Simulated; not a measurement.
# Ba2Ir2O6, PBEsol with spin-orbit coupling: a self-consistent calculation at fixed positions

Program: an electronic-structure code (development build), plane waves with its own PAW datasets. The cell is strained, with displaced atoms. It was generated, and needn't be a real material.

## Input

Lengths are in Å, energies in eV and positions fractional. Keys for the starting density, mixing and convergence are left out.

```yaml
crystal:
  lattice:
    - [8.556895, 0.156718, -0.009576]
    - [0.078359, 4.077051, -0.06645]
    - [-0.004788, -0.06645, 4.186438]
  atoms:
    - { symbol: Ba, position: [0.239516, 0.490805, 0.487023] }
    - { symbol: Ba, position: [0.748226, 0.450997, 0.526405] }
    - { symbol: Ir, position: [0.994398, 0.033314, 0.00114] }
    - { symbol: Ir, position: [0.481109, 0.99014, 0.965877] }
    - { symbol: O, position: [0.992271, 0.503674, 0.995765] }
    - { symbol: O, position: [0.491041, 0.53145, 0.966453] }
    - { symbol: O, position: [0.242424, 0.017283, 0.00259] }
    - { symbol: O, position: [0.778143, 0.012984, 0.998167] }
    - { symbol: O, position: [0.007275, 0.97245, 0.475466] }
    - { symbol: O, position: [0.494088, 0.99118, 0.485339] }
kpoints:
  mp_grid: { grid: [2, 5, 4], shift: [0.0, 0.5, 0.0] }
magnetization:
  noncollinear: true
  spin_orbit: true
scf:
  occupations: { method: cold, width: 0.0239 }
hamiltonian:
  pseudopotentials: { kind: paw_fr }
  xc: pbesol
basis:
  ecutwfc: 420
```

## Result

- Free energy: -38759.4533 eV per cell, -3875.9453 eV per atom (its zero depends on the PAW datasets)
- Energy extrapolated to zero smearing: -38759.4534 eV per cell
- Valence electrons: 90
- k-points at the start of the run: 22
- Spin: spinor wavefunctions, with every site's spin moment under 0.01 μB

Electrons near each atom are the smooth valence density's integral over a sphere (radii in Å: Ba 1.40, Ir 1.40, O 0.95). The spheres may overlap, only waves up to 11 Å⁻¹ are summed, and the values aren't ionic charges.

| Atom | Electrons |
|---|---|
| Ba 1 | 7.37 |
| Ba 2 | 7.36 |
| Ir 3 | 16.36 |
| Ir 4 | 16.06 |
| O 5 | 5.66 |
| O 6 | 5.67 |
| O 7 | 5.61 |
| O 8 | 5.67 |
| O 9 | 5.61 |
| O 10 | 5.60 |

Long-wave Fourier components of the smooth valence density, as its integral over the cell times exp(-iG·r), in electrons:

| h k l | d, Å | Re | Im |
|---|---|---|---|
| 1 0 0 | 8.552 | 1.87 | -1.91 |
| 2 0 0 | 4.276 | 24.3 | 5.29 |
| 0 0 1 | 4.185 | 24.0 | 2.94 |
| 0 1 0 | 4.073 | 24.2 | -2.41 |
| 1 0 -1 | 3.761 | 2.35 | 3.23 |
| 1 0 1 | 3.757 | 0.28 | -4.36 |
| 1 1 0 | 3.732 | 1.82 | -4.69 |
| 1 -1 0 | 3.625 | -0.79 | 2.24 |
| 2 1 0 | 3.006 | 17.0 | 6.23 |
| 2 0 -1 | 2.993 | 17.6 | 3.93 |
| 2 0 1 | 2.989 | 16.2 | 7.18 |
| 0 1 -1 | 2.967 | 16.8 | -0.74 |
| 2 -1 0 | 2.896 | 16.1 | 0.96 |
| 0 1 1 | 2.873 | 15.9 | -1.55 |

This state isn't known to be the ground state.
